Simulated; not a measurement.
# CaF6Pd, PBE: a self-consistent calculation at fixed positions

Program: an electronic-structure code (development build), plane waves with its own PAW datasets. The cell is strained, with displaced atoms. It was generated, and needn't be a real material.

## Input

Lengths are in Å, energies in eV and positions fractional. Keys for the starting density, mixing and convergence are left out.

```yaml
crystal:
  lattice:
    - [2.517235, 4.426099, 0.016919]
    - [-2.537699, 4.437914, -0.013458]
    - [-2.502413, 1.485112, 4.781867]
  atoms:
    - { symbol: Ca, position: [0.497962, 0.99357, 0.502247] }
    - { symbol: F, position: [0.248882, 0.850661, 0.776273] }
    - { symbol: F, position: [0.910527, 0.455287, 0.789535] }
    - { symbol: F, position: [0.627009, 0.128147, 0.779592] }
    - { symbol: F, position: [0.742222, 0.164998, 0.203869] }
    - { symbol: F, position: [0.078797, 0.545155, 0.21335] }
    - { symbol: F, position: [0.375735, 0.875791, 0.197386] }
    - { symbol: Pd, position: [0.992336, 0.990997, 0.004552] }
kpoints:
  mp_grid: { grid: [4, 5, 4], shift: [0.0, 0.5, 0.0] }
magnetization:
  spin_polarized: false
scf:
  occupations: { method: fermi_dirac }
  lower_state_search: "off"
hamiltonian:
  pseudopotentials: { kind: paw }
  xc: pbe
basis:
  ecutwfc: 420
```

## Result

- Free energy: -13640.9644 eV per cell, -1705.1206 eV per atom (its zero depends on the PAW datasets)
- Energy extrapolated to zero smearing: -13640.9644 eV per cell
- Valence electrons: 70
- k-points at the start of the run: 42
- Spin: not polarised

Electrons near each atom are the smooth valence density's integral over a sphere (radii in Å: Ca 1.40, F 0.96, Pd 1.40). The spheres may overlap, only waves up to 11 Å⁻¹ are summed, and the values aren't ionic charges.

| Atom | Electrons |
|---|---|
| Ca 1 | 8.74 |
| F 2 | 6.73 |
| F 3 | 6.72 |
| F 4 | 6.74 |
| F 5 | 6.76 |
| F 6 | 6.76 |
| F 7 | 6.72 |
| Pd 8 | 18.52 |

Long-wave Fourier components of the smooth valence density, as its integral over the cell times exp(-iG·r), in electrons:

| h k l | d, Å | Re | Im |
|---|---|---|---|
| 0 0 1 | 4.796 | 16.3 | 0.12 |
| 1 1 0 | 4.235 | 8.48 | 0.53 |
| 1 0 0 | 4.205 | 8.42 | 0.99 |
| 0 1 1 | 4.196 | 9.45 | 0.72 |
| 1 1 1 | 3.775 | 23.4 | 1.17 |
| 0 1 0 | 3.770 | 23.1 | 0.60 |
| 1 0 -1 | 3.725 | 22.1 | 1.42 |
| 1 0 1 | 2.795 | 14.0 | 0.46 |
| 1 1 -1 | 2.792 | 13.0 | 0.78 |
| 0 1 2 | 2.771 | 14.4 | -1.19 |
| 1 2 1 | 2.556 | 0.92 | 1.37 |
| 2 1 0 | 2.546 | -0.46 | 1.85 |
| 1 -1 -1 | 2.527 | 0.60 | -0.01 |
| 0 1 -1 | 2.419 | 3.92 | -0.07 |

This state isn't known to be the ground state.
